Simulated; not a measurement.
# O2NaTi, r2SCAN: a self-consistent calculation at fixed positions

Program: an electronic-structure code (development build), plane waves with its own PAW datasets. The cell is a known structure type with other elements put in, at an estimated volume. It was generated, and needn't be a real material.

## Input

Lengths are in Å, energies in eV and positions fractional. Keys for the starting density, mixing and convergence are left out.

```yaml
crystal:
  lattice:
    - [1.54586249, 2.67750863, 0.0]
    - [-1.54586249, 2.67750863, 0.0]
    - [0.0, -1.78500575, 5.07596801]
  atoms:
    - { symbol: O, position: [0.25, 0.25, 0.75] }
    - { symbol: O, position: [0.75, 0.75, 0.25] }
    - { symbol: Na, position: [0.5, 0.5, 0.5] }
    - { symbol: Ti, position: [0.0, 0.0, 0.0] }
kpoints:
  mp_grid: { grid: [7, 7, 4], shift: [0.5, 0.5, 0.5] }
magnetization:
  spin_polarized: false
scf:
  occupations: { method: fermi_dirac }
  lower_state_search: "off"
hamiltonian:
  pseudopotentials: { kind: paw }
  xc: r2scan
basis:
  ecutwfc: 500
```

## Result

- Free energy: -5134.8526 eV per cell, -1283.7131 eV per atom (its zero depends on the PAW datasets)
- Energy extrapolated to zero smearing: -5134.8178 eV per cell
- Valence electrons: 33
- k-points at the start of the run: 56
- Spin: not polarised

Electrons near each atom are the smooth valence density's integral over a sphere (radii in Å: O 0.95, Na 1.40, Ti 1.40). The spheres may overlap, only waves up to 11 Å⁻¹ are summed, and the values aren't ionic charges.

| Atom | Electrons |
|---|---|
| O 1 | 5.70 |
| O 2 | 5.70 |
| Na 3 | 8.93 |
| Ti 4 | 10.94 |

Long-wave Fourier components of the smooth valence density, as its integral over the cell times exp(-iG·r), in electrons:

| h k l | d, Å | Re | Im |
|---|---|---|---|
| 0 0 1 | 5.076 | 1.73 | 0.00 |
| 0 1 0 | 2.637 | 0.15 | 0.00 |
| 1 0 0 | 2.637 | 0.15 | 0.00 |
| 1 1 -1 | 2.637 | 0.15 | 0.00 |
| 0 0 2 | 2.538 | 4.48 | 0.00 |
| 0 1 -1 | 2.526 | 4.46 | 0.00 |
| 1 0 -1 | 2.526 | 4.46 | 0.00 |
| 1 1 0 | 2.526 | 4.46 | 0.00 |
| 0 1 1 | 2.190 | 17.9 | 0.00 |
| 1 0 1 | 2.190 | 17.9 | 0.00 |
| 1 1 -2 | 2.190 | 17.9 | 0.00 |
| 1 1 1 | 2.011 | -0.51 | 0.00 |
| 0 1 -2 | 2.011 | -0.51 | 0.00 |
| 1 0 -2 | 2.011 | -0.51 | 0.00 |

This state isn't known to be the ground state.
